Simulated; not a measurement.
# GeCu2Se4Cd, PBE: a self-consistent calculation at fixed positions

Program: an electronic-structure code (development build), plane waves with its own PAW datasets. The cell is strained, with displaced atoms. It was generated, and needn't be a real material.

## Input

Lengths are in Å, energies in eV and positions fractional. Keys for the starting density, mixing and convergence are left out.

```yaml
crystal:
  lattice:
    - [-0.01329, 5.82085, -0.069258]
    - [5.795595, -0.01329, -0.085214]
    - [2.973082, 2.970369, -5.606265]
  atoms:
    - { symbol: Ge, position: [0.4905, 0.500126, 0.004251] }
    - { symbol: Cu, position: [0.247725, 0.743735, 0.504809] }
    - { symbol: Cu, position: [0.725344, 0.262661, 0.495713] }
    - { symbol: Se, position: [0.430627, 0.406323, 0.719502] }
    - { symbol: Se, position: [0.603937, 0.146998, 0.282566] }
    - { symbol: Se, position: [0.87606, 0.849359, 0.757298] }
    - { symbol: Se, position: [0.138592, 0.584757, 0.258592] }
    - { symbol: Cd, position: [0.992622, 0.008676, 0.996872] }
kpoints:
  mp_grid: { grid: [4, 4, 3], shift: [0.0, 0.5, 0.0] }
magnetization:
  spin_polarized: false
scf:
  occupations: { method: fermi_dirac }
  lower_state_search: "off"
hamiltonian:
  pseudopotentials: { kind: paw }
  xc: pbe
basis:
  ecutwfc: 420
```

## Result

- Free energy: -47678.2359 eV per cell, -5959.7795 eV per atom (its zero depends on the PAW datasets)
- Energy extrapolated to zero smearing: -47678.2317 eV per cell
- Valence electrons: 136
- k-points at the start of the run: 24
- Spin: not polarised

Electrons near each atom are the smooth valence density's integral over a sphere (radii in Å: Ge 1.40, Cu 1.40, Se 1.40, Cd 1.40). The spheres may overlap, only waves up to 11 Å⁻¹ are summed, and the values aren't ionic charges.

| Atom | Electrons |
|---|---|
| Ge 1 | 13.05 |
| Cu 2 | 18.47 |
| Cu 3 | 18.80 |
| Se 4 | 15.19 |
| Se 5 | 15.19 |
| Se 6 | 15.12 |
| Se 7 | 15.17 |
| Cd 8 | 18.72 |

Long-wave Fourier components of the smooth valence density, as its integral over the cell times exp(-iG·r), in electrons:

| h k l | d, Å | Re | Im |
|---|---|---|---|
| 0 0 1 | 5.526 | -10.8 | 0.12 |
| 1 0 1 | 5.201 | 6.84 | 0.85 |
| 0 1 1 | 5.195 | 0.27 | 4.08 |
| 1 0 0 | 5.099 | -1.97 | 1.57 |
| 0 1 0 | 5.070 | -3.85 | -1.32 |
| 1 -1 0 | 4.116 | -4.55 | -4.38 |
| 1 1 1 | 4.095 | -5.19 | 0.32 |
| 1 1 2 | 3.352 | 49.8 | -43.0 |
| 1 -1 -1 | 3.308 | 51.0 | -38.5 |
| 1 -1 1 | 3.295 | 59.6 | 50.0 |
| 1 1 0 | 3.232 | 56.3 | 46.0 |
| 0 1 2 | 3.151 | 9.37 | 5.35 |
| 1 0 2 | 3.147 | -1.53 | 1.38 |
| 1 0 -1 | 3.079 | 14.0 | 0.47 |

This state isn't known to be the ground state.
